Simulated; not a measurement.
# Ca4O4, r2SCAN: a self-consistent calculation at fixed positions

Program: an electronic-structure code (development build), plane waves with its own PAW datasets. The cell is strained, with displaced atoms. It was generated, and needn't be a real material.

## Input

Lengths are in Å, energies in eV and positions fractional. Keys for the starting density, mixing and convergence are left out.

```yaml
crystal:
  lattice:
    - [-2.4391, -2.9e-05, 2.398566]
    - [2.425719, -4.866151, 2.385242]
    - [2.386316, 4.826691, 2.345725]
  atoms:
    - { symbol: Ca, position: [0.974082, 0.018493, 0.010509] }
    - { symbol: Ca, position: [0.983452, 0.514991, 0.498174] }
    - { symbol: Ca, position: [0.50981, 0.00791, 0.502852] }
    - { symbol: Ca, position: [0.490247, 0.497809, 0.97978] }
    - { symbol: O, position: [0.996423, 0.250276, 0.753539] }
    - { symbol: O, position: [0.9949, 0.748362, 0.250662] }
    - { symbol: O, position: [0.495216, 0.259645, 0.258991] }
    - { symbol: O, position: [0.522286, 0.71759, 0.71561] }
kpoints:
  mp_grid: { grid: [5, 3, 3], shift: [0.5, 0.5, 0.0] }
magnetization:
  spin_polarized: false
scf:
  occupations: { method: fermi_dirac, width: 0.039 }
  lower_state_search: "off"
hamiltonian:
  pseudopotentials: { kind: paw }
  xc: r2scan
basis:
  ecutwfc: 500
```

## Result

- Free energy: -9575.9293 eV per cell, -1196.9912 eV per atom (its zero depends on the PAW datasets)
- Energy extrapolated to zero smearing: -9575.9293 eV per cell
- Valence electrons: 64
- k-points at the start of the run: 23
- Spin: not polarised

Electrons near each atom are the smooth valence density's integral over a sphere (radii in Å: Ca 1.40, O 0.95). The spheres may overlap, only waves up to 11 Å⁻¹ are summed, and the values aren't ionic charges.

| Atom | Electrons |
|---|---|
| Ca 1 | 8.58 |
| Ca 2 | 8.78 |
| Ca 3 | 8.62 |
| Ca 4 | 8.64 |
| O 5 | 5.71 |
| O 6 | 5.68 |
| O 7 | 5.70 |
| O 8 | 5.72 |

Long-wave Fourier components of the smooth valence density, as its integral over the cell times exp(-iG·r), in electrons:

| h k l | d, Å | Re | Im |
|---|---|---|---|
| 0 1 0 | 5.568 | -1.67 | -0.77 |
| 0 0 1 | 5.508 | -1.58 | 0.39 |
| 0 1 -1 | 4.846 | 0.01 | -0.38 |
| 1 0 0 | 3.420 | -0.04 | 2.49 |
| 0 1 1 | 3.373 | 0.42 | -3.64 |
| 1 -1 0 | 2.933 | 1.83 | 0.53 |
| 0 2 -1 | 2.927 | -1.15 | 0.02 |
| 1 0 -1 | 2.924 | 1.90 | 0.60 |
| 0 1 -2 | 2.901 | -1.22 | 2.08 |
| 1 1 0 | 2.897 | 0.32 | 1.22 |
| 1 0 1 | 2.888 | 0.65 | -1.54 |
| 1 1 -1 | 2.795 | 3.73 | -0.03 |
| 1 -1 1 | 2.794 | 3.45 | 3.33 |
| 0 2 0 | 2.784 | 3.84 | -3.89 |

This state isn't known to be the ground state.
